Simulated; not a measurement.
# Te3YbIn2Ag2, a composed functional: a self-consistent calculation at fixed positions

Program: an electronic-structure code (development build), plane waves with its own PAW datasets. The cell is a crystal's, with a point defect. It was generated, and needn't be a real material.

## Input

Lengths are in Å, energies in eV and positions fractional. Keys for the starting density, mixing and convergence are left out.

```yaml
crystal:
  lattice:
    - [-0.040207, 6.357211, -0.044346]
    - [6.29032, -0.040207, 0.046929]
    - [3.079051, 3.201976, -6.185865]
  atoms:
    - { symbol: Te, position: [0.382578, 0.406369, 0.726403] }
    - { symbol: Yb, position: [0.617492, 0.144853, 0.238668] }
    - { symbol: Te, position: [0.872581, 0.878841, 0.744848] }
    - { symbol: Te, position: [0.129437, 0.622423, 0.253368] }
    - { symbol: In, position: [0.481582, 0.513294, 0.020967] }
    - { symbol: In, position: [0.264153, 0.739656, 0.501994] }
    - { symbol: Ag, position: [0.993537, 0.020665, 0.003585] }
    - { symbol: Ag, position: [0.739124, 0.261802, 0.506323] }
kpoints:
  mp_grid: { grid: [3, 3, 3], shift: [0.5, 0.5, 0.0] }
magnetization:
  spin_polarized: false
scf:
  occupations: { method: cold, width: 0.0118 }
  lower_state_search: "off"
hamiltonian:
  pseudopotentials: { kind: paw }
  xc: { exchange: { rpw86: 0.67, b88: 0.33 }, correlation: pbe }
basis:
  ecutwfc: 420
```

## Result

- Free energy: -61442.9532 eV per cell, -7680.3691 eV per atom (its zero depends on the PAW datasets)
- Energy extrapolated to zero smearing: -61442.9532 eV per cell
- Valence electrons: 136
- k-points at the start of the run: 14
- Spin: not polarised

Electrons near each atom are the smooth valence density's integral over a sphere (radii in Å: Te 1.40, Yb 1.40, In 1.40, Ag 1.40). The spheres may overlap, only waves up to 11 Å⁻¹ are summed, and the values aren't ionic charges.

| Atom | Electrons |
|---|---|
| Te 1 | 14.30 |
| Yb 2 | 22.25 |
| Te 3 | 14.19 |
| Te 4 | 14.29 |
| In 5 | 11.78 |
| In 6 | 11.79 |
| Ag 7 | 18.07 |
| Ag 8 | 18.15 |

Long-wave Fourier components of the smooth valence density, as its integral over the cell times exp(-iG·r), in electrons:

| h k l | d, Å | Re | Im |
|---|---|---|---|
| 0 0 1 | 6.186 | -1.34 | -8.80 |
| 1 0 1 | 5.686 | 10.9 | 2.60 |
| 0 1 0 | 5.640 | 5.66 | -12.5 |
| 1 0 0 | 5.622 | -3.07 | 10.3 |
| 0 1 1 | 5.574 | 1.73 | 0.42 |
| 1 -1 0 | 4.499 | -7.36 | 3.31 |
| 1 1 1 | 4.443 | 7.36 | -1.20 |
| 1 -1 1 | 3.674 | 38.2 | 52.7 |
| 1 1 0 | 3.610 | 49.9 | 48.9 |
| 1 1 2 | 3.607 | 47.2 | -56.2 |
| 1 -1 -1 | 3.604 | 46.5 | -43.8 |
| 1 0 2 | 3.482 | 11.0 | 5.72 |
| 0 1 -1 | 3.472 | 16.5 | 7.26 |
| 1 0 -1 | 3.438 | 3.88 | -10.2 |

This state isn't known to be the ground state.
